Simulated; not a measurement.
# Ti2Li2P2, a composed functional: a self-consistent calculation at fixed positions

Program: an electronic-structure code (development build), plane waves with its own PAW datasets. The cell is a known structure type with other elements put in, at an estimated volume. It was generated, and needn't be a real material.

## Input

Lengths are in Å, energies in eV and positions fractional. Keys for the starting density, mixing and convergence are left out.

```yaml
crystal:
  lattice:
    - [3.820937, 0.0, 0.0]
    - [0.0, 3.820937, 0.0]
    - [0.0, 0.0, 6.235033]
  atoms:
    - { symbol: Ti, position: [0.0, 0.0, 0.0], spin: 1.0 }
    - { symbol: Ti, position: [0.5, 0.5, 0.0], spin: 1.0 }
    - { symbol: Li, position: [0.5, 0.0, 0.76] }
    - { symbol: Li, position: [0.0, 0.5, 0.24] }
    - { symbol: P, position: [0.5, 0.0, 0.24] }
    - { symbol: P, position: [0.0, 0.5, 0.76] }
kpoints:
  mp_grid: { grid: [5, 5, 3], shift: [0, 0, 0] }
magnetization:
  spin_polarized: true
scf:
  occupations: { method: fermi_dirac }
hamiltonian:
  pseudopotentials: { kind: paw }
  xc:
    exchange: pbe
    correlation: pbe
    exx: { coeff: 0.281, omega: 0.269 }
basis:
  ecutwfc: 420
```

## Result

- Free energy: -6921.9313 eV per cell, -1153.6552 eV per atom (its zero depends on the PAW datasets)
- Energy extrapolated to zero smearing: -6921.8946 eV per cell
- Valence electrons: 40
- k-points at the start of the run: 12
- Spin: collinear, with every site's spin moment under 0.01 μB

Electrons near each atom are the smooth valence density's integral over a sphere (radii in Å: Ti 1.40, Li 1.40, P 1.39). The spheres may overlap, only waves up to 11 Å⁻¹ are summed, and the values aren't ionic charges.

| Atom | Electrons |
|---|---|
| Ti 1 | 11.51 |
| Ti 2 | 11.51 |
| Li 3 | 3.25 |
| Li 4 | 3.25 |
| P 5 | 4.83 |
| P 6 | 4.83 |

Long-wave Fourier components of the smooth valence density, as its integral over the cell times exp(-iG·r), in electrons:

| h k l | d, Å | Re | Im |
|---|---|---|---|
| 0 0 1 | 6.235 | 21.9 | 0.00 |
| 0 1 1 | 3.258 | 0.00 | -0.38 |
| 0 1 -1 | 3.258 | 0.00 | 0.38 |
| 1 0 1 | 3.258 | 0.00 | 0.38 |
| 1 0 -1 | 3.258 | 0.00 | -0.38 |
| 0 0 2 | 3.118 | 7.52 | 0.00 |
| 1 1 0 | 2.702 | 7.01 | 0.00 |
| 1 -1 0 | 2.702 | 7.01 | 0.00 |
| 1 1 1 | 2.479 | 11.7 | 0.00 |
| 1 1 -1 | 2.479 | 11.7 | 0.00 |
| 1 -1 1 | 2.479 | 11.7 | 0.00 |
| 1 -1 -1 | 2.479 | 11.7 | 0.00 |
| 0 1 2 | 2.416 | 0.00 | 0.08 |
| 0 1 -2 | 2.416 | 0.00 | -0.08 |

This state isn't known to be the ground state.
